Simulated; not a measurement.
# Yb2Bi4Mg4, r2SCAN: a self-consistent calculation at fixed positions

Program: an electronic-structure code (development build), plane waves with its own PAW datasets. The cell is a crystal's, with a point defect. It was generated, and needn't be a real material.

## Input

Lengths are in Å, energies in eV and positions fractional. Keys for the starting density, mixing and convergence are left out.

```yaml
crystal:
  lattice:
    - [7.133153, 4.268015, 0.007137]
    - [-2.237032, 4.02434, -0.095837]
    - [2.531355, 4.015239, 7.739306]
  atoms:
    - { symbol: Yb, position: [0.042827, 0.926101, 0.014253] }
    - { symbol: Yb, position: [0.47929, 0.447712, 0.010935] }
    - { symbol: Bi, position: [0.210365, 0.867864, 0.229013] }
    - { symbol: Bi, position: [0.736531, 0.395954, 0.249123] }
    - { symbol: Mg, position: [0.350629, 0.59486, 0.692971] }
    - { symbol: Bi, position: [0.749146, 0.170751, 0.804784] }
    - { symbol: Mg, position: [0.002461, 0.740015, 0.675798] }
    - { symbol: Mg, position: [0.555091, 0.214283, 0.625218] }
    - { symbol: Mg, position: [0.469289, 0.818204, 0.369655] }
    - { symbol: Bi, position: [0.988493, 0.379663, 0.347979] }
kpoints:
  mp_grid: { grid: [3, 4, 3], shift: [0.5, 0.0, 0.5] }
magnetization:
  spin_polarized: false
scf:
  occupations: { method: gaussian, width: 0.2833 }
  lower_state_search: standard
hamiltonian:
  pseudopotentials: { kind: paw }
  xc: r2scan
basis:
  ecutwfc: 500
```

## Result

- Free energy: -84959.1991 eV per cell, -8495.9199 eV per atom (its zero depends on the PAW datasets)
- Energy extrapolated to zero smearing: -84959.0478 eV per cell
- Valence electrons: 148
- k-points at the start of the run: 19
- Spin: not polarised

Electrons near each atom are the smooth valence density's integral over a sphere (radii in Å: Yb 1.40, Bi 1.40, Mg 1.40). The spheres may overlap, only waves up to 11 Å⁻¹ are summed, and the values aren't ionic charges.

| Atom | Electrons |
|---|---|
| Yb 1 | 22.02 |
| Yb 2 | 22.10 |
| Bi 3 | 13.19 |
| Bi 4 | 13.11 |
| Mg 5 | 9.04 |
| Bi 6 | 13.11 |
| Mg 7 | 8.76 |
| Mg 8 | 8.98 |
| Mg 9 | 8.86 |
| Bi 10 | 13.08 |

Long-wave Fourier components of the smooth valence density, as its integral over the cell times exp(-iG·r), in electrons:

| h k l | d, Å | Re | Im |
|---|---|---|---|
| 0 0 1 | 7.779 | 22.8 | -11.6 |
| 1 0 1 | 7.337 | -6.11 | -14.5 |
| 1 0 0 | 7.321 | 0.64 | -0.39 |
| 0 1 0 | 4.460 | -7.16 | -1.03 |
| 1 0 2 | 4.404 | -18.4 | -6.87 |
| 1 0 -1 | 4.394 | 9.18 | 3.60 |
| 0 1 1 | 4.362 | 9.34 | 4.06 |
| 2 0 1 | 4.154 | 4.73 | -5.21 |
| 1 1 1 | 4.079 | -1.44 | 16.9 |
| 1 -1 0 | 3.970 | -4.69 | -22.4 |
| 0 0 2 | 3.889 | -5.05 | -4.36 |
| 2 0 2 | 3.668 | 44.9 | -7.97 |
| 1 1 0 | 3.666 | 57.2 | 7.99 |
| 2 0 0 | 3.660 | 33.3 | -4.46 |

This state isn't known to be the ground state.
